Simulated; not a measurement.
# PtSnZr, PBE: a self-consistent calculation at fixed positions

Program: an electronic-structure code (development build), plane waves with its own PAW datasets. The cell is a known structure type with other elements put in, then strained and with its atoms displaced. It was generated, and needn't be a real material.

## Input

Lengths are in Å, energies in eV and positions fractional. Keys for the starting density, mixing and convergence are left out.

```yaml
crystal:
  lattice:
    - [-0.020994, 3.11919, 3.209621]
    - [3.090939, 0.014595, 3.174032]
    - [3.166724, 3.159386, -0.061191]
  atoms:
    - { symbol: Pt, position: [0.480706, 0.48241, 0.523618] }
    - { symbol: Sn, position: [0.994118, 0.016367, 0.984439] }
    - { symbol: Zr, position: [0.256074, 0.247029, 0.247559] }
kpoints:
  mp_grid: { grid: [5, 5, 5], shift: [0.5, 0.5, 0.0] }
magnetization:
  spin_polarized: false
scf:
  occupations: { method: fermi_dirac }
  lower_state_search: "off"
hamiltonian:
  pseudopotentials: { kind: paw }
  xc: pbe
basis:
  ecutwfc: 420
```

## Result

- Free energy: -22731.6911 eV per cell, -7577.2304 eV per atom (its zero depends on the PAW datasets)
- Energy extrapolated to zero smearing: -22731.6609 eV per cell
- Valence electrons: 44
- k-points at the start of the run: 63
- Spin: not polarised

Electrons near each atom are the smooth valence density's integral over a sphere (radii in Å: Pt 1.40, Sn 1.40, Zr 1.40). The spheres may overlap, only waves up to 11 Å⁻¹ are summed, and the values aren't ionic charges.

| Atom | Electrons |
|---|---|
| Pt 1 | 17.04 |
| Sn 2 | 12.51 |
| Zr 3 | 10.35 |

Long-wave Fourier components of the smooth valence density, as the integral over the cell of the density times exp(-iG·r), in electrons:

| h k l | d, Å | Re | Im |
|---|---|---|---|
| 0 0 1 | 3.721 | -3.04 | -4.49 |
| 1 0 0 | 3.658 | -3.42 | -8.39 |
| 1 1 1 | 3.628 | -3.13 | 6.40 |
| 0 1 0 | 3.604 | -3.02 | -9.45 |
| 1 1 0 | 3.221 | 13.4 | 2.24 |
| 0 1 1 | 3.138 | 13.5 | -0.69 |
| 1 0 1 | 3.132 | 13.4 | 0.97 |
| 1 0 -1 | 2.283 | 17.7 | 1.51 |
| 0 1 -1 | 2.254 | 17.3 | 0.78 |
| 2 1 1 | 2.237 | 17.3 | 1.80 |
| 1 1 2 | 2.236 | 17.4 | 0.33 |
| 1 2 1 | 2.214 | 17.1 | 1.08 |
| 1 -1 0 | 2.198 | 17.1 | 0.69 |
| 1 1 -1 | 1.957 | -0.79 | -6.05 |

This state isn't known to be the ground state.
